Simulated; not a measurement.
# O2Te, LDA: a self-consistent calculation at fixed positions

Program: an electronic-structure code (development build), plane waves with its own PAW datasets. The system is an isolated atom, molecule or cluster in a periodic box.

## Input

Lengths are in Å, energies in eV and positions fractional. Keys for the starting density, mixing and convergence are left out.

```yaml
crystal:
  lattice:
    - [11.177057, 0.0, 0.0]
    - [0.0, 9.541204, 0.0]
    - [0.0, 0.0, 10.018649]
  atoms:
    - { symbol: O, position: [0.614345255, 0.548224215, 0.543953315] }
    - { symbol: Te, position: [0.478074543, 0.517040547, 0.430246116] }
    - { symbol: O, position: [0.385654745, 0.451775785, 0.569753884] }
kpoints:
  mp_grid: { grid: [1, 1, 1], shift: [0.0, 0.0, 0.0] }
magnetization:
  spin_polarized: false
scf:
  occupations: { method: fermi_dirac }
  lower_state_search: "off"
hamiltonian:
  pseudopotentials: { kind: paw }
  xc: lda
basis:
  ecutwfc: 420
```

## Result

- Free energy: -7931.8698 eV per cell, -2643.9566 eV per atom (its zero depends on the PAW datasets)
- Energy extrapolated to zero smearing: -7931.8669 eV per cell
- Valence electrons: 28
- k-points at the start of the run: 1
- Spin: not polarised

Electrons near each atom are the smooth valence density's integral over a sphere (radii in Å: O 0.95, Te 1.40). The spheres may overlap, only waves up to 11 Å⁻¹ are summed, and the values aren't ionic charges.

| Atom | Electrons |
|---|---|
| O 1 | 5.45 |
| Te 2 | 14.40 |
| O 3 | 5.52 |

Long-wave Fourier components of the smooth valence density, as its integral over the cell times exp(-iG·r), in electrons:

| h k l | d, Å | Re | Im |
|---|---|---|---|
| 1 0 0 | 11.177 | -23.7 | -1.99 |
| 0 0 1 | 10.019 | -24.6 | -1.83 |
| 0 1 0 | 9.541 | -26.0 | 1.54 |
| 1 0 1 | 7.460 | 20.6 | 4.16 |
| 1 0 -1 | 7.460 | 21.0 | -1.19 |
| 1 1 0 | 7.257 | 20.0 | 0.41 |
| 1 -1 0 | 7.257 | 24.3 | 3.35 |
| 0 1 1 | 6.909 | 23.8 | 0.41 |
| 0 1 -1 | 6.909 | 22.0 | -3.25 |
| 1 1 1 | 5.877 | -18.0 | -3.54 |
| 1 1 -1 | 5.877 | -16.8 | 3.38 |
| 1 -1 1 | 5.877 | -20.4 | -4.50 |
| 1 -1 -1 | 5.877 | -22.4 | -1.00 |
| 2 0 0 | 5.588 | 13.9 | 3.50 |

This state isn't known to be the ground state.
